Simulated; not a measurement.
# B3BiO6, PBE: a self-consistent calculation at fixed positions

Program: an electronic-structure code (development build), plane waves with its own PAW datasets. The cell matches entry 2018871 of the Crystallography Open Database, at 0.988 times its volume per atom.

## Input

Lengths are in Å, energies in eV and positions fractional. Keys for the starting density, mixing and convergence are left out.

```yaml
crystal:
  lattice:
    - [3.544124, 2.486764, 0.0]
    - [3.544124, -2.486764, 0.0]
    - [1.745486, 0.0, -6.243207]
  atoms:
    - { symbol: B, position: [0.709, 0.291, 0.5] }
    - { symbol: B, position: [0.308, 0.196, 0.306] }
    - { symbol: B, position: [0.804, 0.692, 0.694] }
    - { symbol: Bi, position: [0.0, 0.0, 0.0] }
    - { symbol: O, position: [0.395, 0.313, 0.451] }
    - { symbol: O, position: [0.687, 0.605, 0.549] }
    - { symbol: O, position: [0.498, 0.086, 0.124] }
    - { symbol: O, position: [0.914, 0.502, 0.876] }
    - { symbol: O, position: [0.793, 0.023, 0.684] }
    - { symbol: O, position: [0.977, 0.207, 0.316] }
kpoints:
  mp_grid: { grid: [5, 5, 3], shift: [0.0, 0.0, 0.5] }
magnetization:
  spin_polarized: false
scf:
  occupations: { method: fermi_dirac }
  lower_state_search: "off"
hamiltonian:
  pseudopotentials: { kind: paw }
  xc: pbe
basis:
  ecutwfc: 420
```

## Result

- Free energy: -16275.3004 eV per cell, -1627.5300 eV per atom (its zero depends on the PAW datasets)
- Energy extrapolated to zero smearing: -16275.3004 eV per cell
- Valence electrons: 60
- k-points at the start of the run: 24
- Spin: not polarised

Electrons near each atom are the smooth valence density's integral over a sphere (radii in Å: B 1.15, Bi 1.40, O 0.95). The spheres may overlap, only waves up to 11 Å⁻¹ are summed, and the values aren't ionic charges.

| Atom | Electrons |
|---|---|
| B 1 | 5.22 |
| B 2 | 5.46 |
| B 3 | 5.46 |
| Bi 4 | 12.78 |
| O 5 | 6.05 |
| O 6 | 6.05 |
| O 7 | 5.92 |
| O 8 | 5.92 |
| O 9 | 5.99 |
| O 10 | 5.99 |

Long-wave Fourier components of the smooth valence density, as its integral over the cell times exp(-iG·r), in electrons:

| h k l | d, Å | Re | Im |
|---|---|---|---|
| 0 0 1 | 6.243 | 1.17 | 0.00 |
| 0 1 0 | 4.020 | 9.12 | -11.5 |
| 1 0 0 | 4.020 | 9.12 | 11.5 |
| 0 1 1 | 3.654 | 1.71 | -1.46 |
| 1 0 1 | 3.654 | 1.71 | 1.46 |
| 1 1 0 | 3.413 | 0.34 | 0.00 |
| 1 1 1 | 3.406 | 1.50 | 0.00 |
| 0 1 -1 | 3.159 | 20.5 | 7.47 |
| 1 0 -1 | 3.159 | 20.5 | -7.47 |
| 0 0 2 | 3.122 | 8.98 | 0.00 |
| 1 1 -1 | 2.704 | 3.88 | 0.00 |
| 1 1 2 | 2.693 | 10.3 | 0.00 |
| 0 1 2 | 2.680 | 4.34 | -7.34 |
| 1 0 2 | 2.680 | 4.34 | 7.34 |

This state isn't known to be the ground state.
